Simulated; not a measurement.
# Na2H2, a composed functional: a self-consistent calculation at fixed positions

Program: an electronic-structure code (development build), plane waves with its own PAW datasets. The cell is strained, with displaced atoms. It was generated, and needn't be a real material.

## Input

Lengths are in Å, energies in eV and positions fractional. Keys for the starting density, mixing and convergence are left out.

```yaml
crystal:
  lattice:
    - [-2.392793, 0.032365, 2.440786]
    - [2.422913, 0.019305, 2.470907]
    - [-0.01306, 4.890759, 0.051671]
  atoms:
    - { symbol: Na, position: [0.991608, 0.015106, 0.005678] }
    - { symbol: Na, position: [0.48288, 0.53227, 0.506179] }
    - { symbol: H, position: [0.020411, 0.997495, 0.493306] }
    - { symbol: H, position: [0.498679, 0.498246, 0.998068] }
kpoints:
  mp_grid: { grid: [5, 5, 4], shift: [0.0, 0.0, 0.5] }
magnetization:
  spin_polarized: false
scf:
  occupations: { method: gaussian, width: 0.0914 }
  lower_state_search: "off"
hamiltonian:
  pseudopotentials: { kind: paw }
  xc: { exchange: pbe, correlation: none }
basis:
  ecutwfc: 420
```

## Result

- Free energy: -2982.7780 eV per cell, -745.6945 eV per atom (its zero depends on the PAW datasets)
- Energy extrapolated to zero smearing: -2982.7780 eV per cell
- Valence electrons: 20
- k-points at the start of the run: 50
- Spin: not polarised

Electrons near each atom are the smooth valence density's integral over a sphere (radii in Å: Na 1.40, H 0.66). The spheres may overlap, only waves up to 11 Å⁻¹ are summed, and the values aren't ionic charges.

| Atom | Electrons |
|---|---|
| Na 1 | 8.26 |
| Na 2 | 8.27 |
| H 3 | 0.65 |
| H 4 | 0.64 |

Long-wave Fourier components of the smooth valence density, as its integral over the cell times exp(-iG·r), in electrons:

| h k l | d, Å | Re | Im |
|---|---|---|---|
| 0 1 0 | 3.460 | 0.11 | 0.75 |
| 1 0 0 | 3.417 | 0.02 | -0.51 |
| 0 1 1 | 2.839 | 11.2 | -2.47 |
| 1 0 1 | 2.826 | 11.4 | 0.61 |
| 0 1 -1 | 2.810 | 11.3 | -1.42 |
| 1 0 -1 | 2.777 | 11.2 | 1.65 |
| 1 1 0 | 2.455 | 13.5 | -0.90 |
| 0 0 2 | 2.445 | 13.5 | -0.83 |
| 1 -1 0 | 2.408 | 13.0 | 2.62 |
| 1 1 1 | 2.213 | 0.03 | 0.38 |
| 1 1 -1 | 2.176 | 0.01 | 0.37 |
| 1 -1 1 | 2.165 | 0.17 | -0.82 |
| 1 -1 -1 | 2.155 | 0.25 | -0.81 |
| 0 1 2 | 2.007 | 0.13 | 0.63 |

This state isn't known to be the ground state.
